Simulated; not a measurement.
# SN4Zn, a composed functional: a self-consistent calculation at fixed positions

Program: an electronic-structure code (development build), plane waves with its own PAW datasets. The cell is a known structure type with other elements put in, at an estimated volume. It was generated, and needn't be a real material.

## Input

Lengths are in Å, energies in eV and positions fractional. Keys for the starting density, mixing and convergence are left out.

```yaml
crystal:
  lattice:
    - [0.0, 3.608925, 3.608925]
    - [3.608925, 0.0, 3.608925]
    - [3.608925, 3.608925, 0.0]
  atoms:
    - { symbol: S, position: [0.0, 0.0, 0.0] }
    - { symbol: "N", position: [0.88, 0.88, 0.88] }
    - { symbol: "N", position: [0.88, 0.88, 0.36] }
    - { symbol: "N", position: [0.36, 0.88, 0.88] }
    - { symbol: "N", position: [0.88, 0.36, 0.88] }
    - { symbol: Zn, position: [0.75, 0.75, 0.75] }
kpoints:
  mp_grid: { grid: [3, 3, 3], shift: [0, 0, 0] }
magnetization:
  spin_polarized: false
scf:
  occupations: { method: fermi_dirac }
hamiltonian:
  pseudopotentials: { kind: paw }
  xc:
    exchange: hjs_pbesol
    correlation: pbesol
    exx: { coeff: 0.308, omega: 0.234 }
basis:
  ecutwfc: 420
```

## Result

The hybrid ran on the mesh above. Its free energy and density were then corrected to a 4×4×4 mesh, by adding the change that a PBEsol run showed between the two meshes.

- Free energy: -5693.1745 eV per cell, -948.8624 eV per atom (its zero depends on the PAW datasets)
- Valence electrons: 38
- k-points at the start of the run: 4
- Spin: not polarised

Electrons near each atom are the smooth valence density's integral over a sphere (radii in Å: S 1.32, N 1.02, Zn 1.40). The spheres may overlap, only waves up to 11 Å⁻¹ are summed, and the values aren't ionic charges.

| Atom | Electrons |
|---|---|
| S 1 | 9.36 |
| N 2 | 5.30 |
| N 3 | 5.30 |
| N 4 | 5.30 |
| N 5 | 5.30 |
| Zn 6 | 15.02 |

Long-wave Fourier components of the smooth valence density, as its integral over the cell times exp(-iG·r), in electrons:

| h k l | d, Å | Re | Im |
|---|---|---|---|
| 0 0 1 | 4.167 | 9.94 | 14.9 |
| 0 1 0 | 4.167 | 9.94 | 14.9 |
| 1 0 0 | 4.167 | 9.94 | 14.9 |
| 1 1 1 | 4.167 | 9.94 | -14.9 |
| 0 1 1 | 3.609 | -5.10 | 0.00 |
| 1 0 1 | 3.609 | -5.10 | 0.00 |
| 1 1 0 | 3.609 | -5.10 | 0.00 |
| 0 1 -1 | 2.552 | 9.38 | 0.00 |
| 1 0 -1 | 2.552 | 9.38 | 0.00 |
| 1 1 2 | 2.552 | 9.38 | 0.00 |
| 1 2 1 | 2.552 | 9.38 | 0.00 |
| 1 -1 0 | 2.552 | 9.38 | 0.00 |
| 2 1 1 | 2.552 | 9.38 | 0.00 |
| 0 1 2 | 2.176 | -2.09 | -3.41 |

This state isn't known to be the ground state.
